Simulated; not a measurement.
# F, r2SCAN: a self-consistent calculation at fixed positions

Program: an electronic-structure code (development build), plane waves with its own PAW datasets. The system is an isolated atom, molecule or cluster in a periodic box.

## Input

Lengths are in Å, energies in eV and positions fractional. Keys for the starting density, mixing and convergence are left out.

```yaml
crystal:
  lattice:
    - [8.743148, 0.0, 0.0]
    - [0.0, 8.760799, 0.0]
    - [0.0, 0.0, 10.093326]
  atoms:
    - { symbol: F, position: [0.462627, 0.388563, 0.301086] }
kpoints:
  mp_grid: { grid: [1, 1, 1], shift: [0.0, 0.0, 0.0] }
magnetization:
  spin_polarized: false
scf:
  occupations: { method: fermi_dirac }
  lower_state_search: "off"
hamiltonian:
  pseudopotentials: { kind: paw }
  xc: r2scan
basis:
  ecutwfc: 500
```

## Result

- Free energy: -804.8860 eV per cell, -804.8860 eV per atom (its zero depends on the PAW datasets)
- Energy extrapolated to zero smearing: -804.7508 eV per cell
- Valence electrons: 7
- k-points at the start of the run: 1
- Spin: not polarised

Electrons near each atom are the smooth valence density's integral over a sphere (radii in Å: F 0.96). The spheres may overlap, only waves up to 11 Å⁻¹ are summed, and the values aren't ionic charges.

| Atom | Electrons |
|---|---|
| F 1 | 6.26 |

Long-wave Fourier components of the smooth valence density, as its integral over the cell times exp(-iG·r), in electrons:

| h k l | d, Å | Re | Im |
|---|---|---|---|
| 0 0 1 | 10.093 | -2.15 | -6.47 |
| 0 1 0 | 8.761 | -5.16 | -4.35 |
| 1 0 0 | 8.743 | -6.57 | -1.57 |
| 0 1 1 | 6.616 | -2.43 | 6.11 |
| 0 1 -1 | 6.616 | 5.61 | -3.44 |
| 1 0 1 | 6.609 | 0.57 | 6.55 |
| 1 0 -1 | 6.609 | 3.47 | -5.59 |
| 1 1 0 | 6.189 | 3.87 | 5.25 |
| 1 -1 0 | 6.189 | 5.83 | -2.93 |
| 1 1 1 | 5.276 | 3.66 | -5.19 |
| 1 1 -1 | 5.276 | -6.04 | 1.97 |
| 1 -1 1 | 5.276 | -4.50 | -4.49 |
| 1 -1 -1 | 5.276 | 0.91 | 6.29 |
| 0 0 2 | 5.047 | -5.04 | 3.77 |

This state isn't known to be the ground state.
